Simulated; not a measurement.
# Ba2Cu3Br2O4, BLYP: a self-consistent calculation at fixed positions

Program: an electronic-structure code (development build), plane waves with its own PAW datasets. The cell matches entry 2002310 of the Crystallography Open Database, at 1.029 times its volume per atom.

## Input

Lengths are in Å, energies in eV and positions fractional. Keys for the starting density, mixing and convergence are left out.

```yaml
crystal:
  lattice:
    - [-2.79649208, 2.79649208, 7.34912061]
    - [2.79649208, -2.79649208, 7.34912061]
    - [2.79649208, 2.79649208, -7.34912061]
  atoms:
    - { symbol: Ba, position: [0.365, 0.365, 0.0] }
    - { symbol: Ba, position: [0.635, 0.635, 0.0] }
    - { symbol: Cu, position: [0.5, 0.0, 0.5] }
    - { symbol: Cu, position: [0.0, 0.5, 0.5] }
    - { symbol: Cu, position: [0.0, 0.0, 0.0] }
    - { symbol: Br, position: [0.75, 0.25, 0.5] }
    - { symbol: Br, position: [0.25, 0.75, 0.5] }
    - { symbol: O, position: [0.25, 0.25, 0.5] }
    - { symbol: O, position: [0.25, 0.75, 0.0] }
    - { symbol: O, position: [0.75, 0.75, 0.5] }
    - { symbol: O, position: [0.75, 0.25, 0.0] }
kpoints:
  mp_grid: { grid: [4, 4, 5], shift: [0.0, 0.0, 0.0] }
magnetization:
  spin_polarized: false
scf:
  occupations: { method: gaussian, width: 0.1751 }
  lower_state_search: "off"
hamiltonian:
  pseudopotentials: { kind: paw }
  xc: blyp
basis:
  ecutwfc: 420
```

## Result

- Free energy: -39713.2063 eV per cell, -3610.2915 eV per atom (its zero depends on the PAW datasets)
- Energy extrapolated to zero smearing: -39713.1744 eV per cell
- Valence electrons: 115
- k-points at the start of the run: 27
- Spin: not polarised

Electrons near each atom are the smooth valence density's integral over a sphere (radii in Å: Ba 1.40, Cu 1.40, Br 1.40, O 0.95). The spheres may overlap, only waves up to 11 Å⁻¹ are summed, and the values aren't ionic charges.

| Atom | Electrons |
|---|---|
| Ba 1 | 7.36 |
| Ba 2 | 7.36 |
| Cu 3 | 18.90 |
| Cu 4 | 18.90 |
| Cu 5 | 18.87 |
| Br 6 | 6.17 |
| Br 7 | 6.17 |
| O 8 | 5.65 |
| O 9 | 5.65 |
| O 10 | 5.65 |
| O 11 | 5.65 |

Long-wave Fourier components of the smooth valence density, as its integral over the cell times exp(-iG·r), in electrons:

| h k l | d, Å | Re | Im |
|---|---|---|---|
| 1 1 -1 | 7.349 | 62.9 | 0.00 |
| 0 1 0 | 5.227 | 8.28 | 0.00 |
| 0 1 -1 | 5.227 | 8.28 | 0.00 |
| 1 0 0 | 5.227 | 8.28 | 0.00 |
| 1 0 -1 | 5.227 | 8.28 | 0.00 |
| 0 0 1 | 3.955 | -14.4 | 0.00 |
| 1 -1 0 | 3.955 | -14.4 | 0.00 |
| 1 2 -2 | 3.685 | 23.4 | 0.00 |
| 1 2 -1 | 3.685 | 23.4 | 0.00 |
| 2 1 -2 | 3.685 | 23.4 | 0.00 |
| 2 1 -1 | 3.685 | 23.4 | 0.00 |
| 2 2 -2 | 3.675 | 65.6 | 0.00 |
| 0 2 -1 | 3.483 | -9.05 | 0.00 |
| 1 1 0 | 3.483 | -9.05 | 0.00 |

This state isn't known to be the ground state.
